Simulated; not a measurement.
# H4PtNaRu, PBE: a self-consistent calculation at fixed positions

Program: an electronic-structure code (development build), plane waves with its own PAW datasets. The cell is a crystal's, with a point defect. It was generated, and needn't be a real material.

## Input

Lengths are in Å, energies in eV and positions fractional. Keys for the starting density, mixing and convergence are left out.

```yaml
crystal:
  lattice:
    - [-2.606362, 2.530947, 3.281827]
    - [2.616966, -2.53877, 3.296108]
    - [2.626795, 2.559203, -3.28789]
  atoms:
    - { symbol: H, position: [0.216585, 0.209298, 0.426701] }
    - { symbol: H, position: [0.20814, 0.799524, 0.983323] }
    - { symbol: H, position: [0.752503, 0.785326, 0.559928] }
    - { symbol: H, position: [0.811097, 0.216801, 0.990877] }
    - { symbol: Pt, position: [0.990202, 0.980951, 0.998559] }
    - { symbol: Na, position: [0.729251, 0.234446, 0.517634] }
    - { symbol: Ru, position: [0.214899, 0.731357, 0.500773] }
kpoints:
  mp_grid: { grid: [5, 5, 5], shift: [0.0, 0.5, 0.0] }
magnetization:
  spin_polarized: false
scf:
  occupations: { method: fermi_dirac }
  lower_state_search: "off"
hamiltonian:
  pseudopotentials: { kind: paw }
  xc: pbe
basis:
  ecutwfc: 420
```

## Result

- Free energy: -19948.2909 eV per cell, -2849.7558 eV per atom (its zero depends on the PAW datasets)
- Energy extrapolated to zero smearing: -19948.1793 eV per cell
- Valence electrons: 47
- k-points at the start of the run: 63
- Spin: not polarised

Electrons near each atom are the smooth valence density's integral over a sphere (radii in Å: H 0.66, Pt 1.40, Na 1.40, Ru 1.40). The spheres may overlap, only waves up to 11 Å⁻¹ are summed, and the values aren't ionic charges.

| Atom | Electrons |
|---|---|
| H 1 | 0.72 |
| H 2 | 0.82 |
| H 3 | 0.70 |
| H 4 | 0.76 |
| Pt 5 | 17.65 |
| Na 6 | 8.33 |
| Ru 7 | 14.57 |

Long-wave Fourier components of the smooth valence density, as its integral over the cell times exp(-iG·r), in electrons:

| h k l | d, Å | Re | Im |
|---|---|---|---|
| 0 1 0 | 4.107 | 13.6 | 6.14 |
| 1 0 -1 | 4.094 | 13.6 | 5.15 |
| 0 1 -1 | 4.030 | 14.0 | -3.15 |
| 1 0 0 | 4.021 | 15.7 | -3.46 |
| 0 0 1 | 3.667 | -5.48 | 1.02 |
| 1 -1 0 | 3.638 | -5.39 | -2.02 |
| 1 1 -1 | 3.289 | -2.00 | -3.97 |
| 1 -1 -1 | 2.622 | 22.0 | 1.23 |
| 1 -1 1 | 2.545 | 21.3 | -0.33 |
| 1 1 0 | 2.449 | 21.8 | 5.24 |
| 1 1 -2 | 2.448 | 21.4 | 6.35 |
| 0 2 -1 | 2.445 | 21.8 | 5.78 |
| 2 0 -1 | 2.435 | 21.3 | 6.81 |
| 0 1 1 | 2.204 | 7.77 | -0.12 |

This state isn't known to be the ground state.
